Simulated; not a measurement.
# O4Mo2Ir2B4, r2SCAN: a self-consistent calculation at fixed positions

Program: an electronic-structure code (development build), plane waves with its own PAW datasets. The cell is a stack of two films. It was generated, and needn't be a real material.

## Input

Lengths are in Å, energies in eV and positions fractional. Keys for the starting density, mixing and convergence are left out.

```yaml
crystal:
  lattice:
    - [4.789739, 0.021972, -0.016886]
    - [-0.020612, -4.517538, -0.008339]
    - [-0.023392, 0.012314, 6.740753]
  atoms:
    - { symbol: O, position: [0.663461, 0.289647, 0.078552] }
    - { symbol: O, position: [0.135169, 0.180251, 0.341688] }
    - { symbol: O, position: [0.015956, 0.622382, 0.108898] }
    - { symbol: O, position: [0.60475, 0.756117, 0.346539] }
    - { symbol: Mo, position: [0.410303, 0.023696, 0.099129] }
    - { symbol: Mo, position: [0.851767, 0.487138, 0.346249] }
    - { symbol: Ir, position: [0.340419, 0.257629, 0.651881] }
    - { symbol: Ir, position: [0.824789, 0.985582, 0.857301] }
    - { symbol: B, position: [0.11416, 0.803733, 0.627928] }
    - { symbol: B, position: [0.534065, 0.796221, 0.656484] }
    - { symbol: B, position: [0.646755, 0.495761, 0.865054] }
    - { symbol: B, position: [0.033771, 0.499234, 0.822155] }
kpoints:
  mp_grid: { grid: [4, 4, 3], shift: [0.5, 0.0, 0.0] }
magnetization:
  spin_polarized: false
scf:
  occupations: { method: fermi_dirac }
  lower_state_search: "off"
hamiltonian:
  pseudopotentials: { kind: paw }
  xc: r2scan
basis:
  ecutwfc: 500
```

## Result

- Free energy: -36722.0021 eV per cell, -3060.1668 eV per atom (its zero depends on the PAW datasets)
- Energy extrapolated to zero smearing: -36721.8629 eV per cell
- Valence electrons: 98
- k-points at the start of the run: 24
- Spin: not polarised

Electrons near each atom are the smooth valence density's integral over a sphere (radii in Å: O 0.95, Mo 1.40, Ir 1.40, B 1.15). The spheres may overlap, only waves up to 11 Å⁻¹ are summed, and the values aren't ionic charges.

| Atom | Electrons |
|---|---|
| O 1 | 5.96 |
| O 2 | 5.67 |
| O 3 | 5.67 |
| O 4 | 5.82 |
| Mo 5 | 13.03 |
| Mo 6 | 13.50 |
| Ir 7 | 15.96 |
| Ir 8 | 16.16 |
| B 9 | 2.66 |
| B 10 | 2.66 |
| B 11 | 2.85 |
| B 12 | 2.72 |

Long-wave Fourier components of the smooth valence density, as its integral over the cell times exp(-iG·r), in electrons:

| h k l | d, Å | Re | Im |
|---|---|---|---|
| 0 0 1 | 6.741 | 6.26 | -0.44 |
| 1 0 0 | 4.790 | -1.52 | 6.96 |
| 0 1 0 | 4.517 | 7.08 | -11.4 |
| 1 0 -1 | 3.917 | -4.42 | 11.7 |
| 1 0 1 | 3.891 | 3.54 | 7.09 |
| 0 1 -1 | 3.759 | 7.51 | -7.07 |
| 0 1 1 | 3.746 | 17.9 | 12.8 |
| 0 0 2 | 3.370 | -8.54 | 0.25 |
| 1 -1 0 | 3.301 | 2.50 | -9.80 |
| 1 1 0 | 3.271 | -20.3 | 1.78 |
| 1 -1 -1 | 2.967 | -3.31 | -16.0 |
| 1 -1 1 | 2.962 | -21.0 | 14.7 |
| 1 1 -1 | 2.952 | 27.8 | 3.88 |
| 1 1 1 | 2.934 | -14.2 | 17.6 |

This state isn't known to be the ground state.
